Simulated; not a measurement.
# B3BiSb6, a composed functional: a self-consistent calculation at fixed positions

Program: an electronic-structure code (development build), plane waves with its own PAW datasets. The cell is a known structure type with other elements put in, then strained and with its atoms displaced. It was generated, and needn't be a real material.

## Input

Lengths are in Å, energies in eV and positions fractional. Keys for the starting density, mixing and convergence are left out.

```yaml
crystal:
  lattice:
    - [4.774285, 3.253743, 0.005241]
    - [4.899268, -3.431868, -0.043403]
    - [2.415731, -0.104925, -8.362958]
  atoms:
    - { symbol: B, position: [0.709004, 0.284598, 0.49067] }
    - { symbol: B, position: [0.294501, 0.206292, 0.302044] }
    - { symbol: B, position: [0.804047, 0.688612, 0.694285] }
    - { symbol: Bi, position: [0.001584, 0.012003, 0.998619] }
    - { symbol: Sb, position: [0.367599, 0.329319, 0.467953] }
    - { symbol: Sb, position: [0.700651, 0.607653, 0.547076] }
    - { symbol: Sb, position: [0.49311, 0.086784, 0.130011] }
    - { symbol: Sb, position: [0.9156, 0.487433, 0.8806] }
    - { symbol: Sb, position: [0.787946, 0.027724, 0.681112] }
    - { symbol: Sb, position: [0.982975, 0.202675, 0.301314] }
kpoints:
  mp_grid: { grid: [2, 2, 1], shift: [0, 0, 0] }
magnetization:
  spin_polarized: false
scf:
  occupations: { method: fermi_dirac }
hamiltonian:
  pseudopotentials: { kind: paw }
  xc: { exchange: pbe, correlation: pbe, exx: { coeff: 0.324 } }
basis:
  ecutwfc: 420
```

## Result

The hybrid ran on the mesh above. Its free energy and density were then corrected to a 4×3×2 mesh, by adding the change that a PBE run showed between the two meshes.

- Free energy: -51781.8501 eV per cell, -5178.1850 eV per atom (its zero depends on the PAW datasets)
- Valence electrons: 114
- k-points at the start of the run: 4
- Spin: not polarised

Electrons near each atom are the smooth valence density's integral over a sphere (radii in Å: B 1.15, Bi 1.40, Sb 1.40). The spheres may overlap, only waves up to 11 Å⁻¹ are summed, and the values aren't ionic charges.

| Atom | Electrons |
|---|---|
| B 1 | 3.68 |
| B 2 | 4.00 |
| B 3 | 3.95 |
| Bi 4 | 12.83 |
| Sb 5 | 13.59 |
| Sb 6 | 13.68 |
| Sb 7 | 13.46 |
| Sb 8 | 13.44 |
| Sb 9 | 13.52 |
| Sb 10 | 13.68 |

Long-wave Fourier components of the smooth valence density, as its integral over the cell times exp(-iG·r), in electrons:

| h k l | d, Å | Re | Im |
|---|---|---|---|
| 0 0 1 | 8.353 | -8.32 | 0.00 |
| 0 1 0 | 5.505 | 9.60 | -28.0 |
| 1 0 0 | 5.343 | 12.8 | 23.7 |
| 0 1 1 | 5.027 | -2.63 | -7.13 |
| 1 0 1 | 4.843 | -5.13 | 3.34 |
| 1 1 1 | 4.648 | -5.08 | -3.17 |
| 1 1 0 | 4.640 | -9.94 | -1.91 |
| 0 1 -1 | 4.261 | 37.3 | 14.1 |
| 1 0 -1 | 4.222 | 37.6 | -13.7 |
| 0 0 2 | 4.176 | 12.8 | -3.22 |
| 1 1 2 | 3.656 | 16.4 | 2.04 |
| 0 1 2 | 3.656 | -2.66 | -17.3 |
| 1 1 -1 | 3.645 | 5.36 | -3.38 |
| 1 0 2 | 3.560 | 3.07 | 17.3 |

This state isn't known to be the ground state.
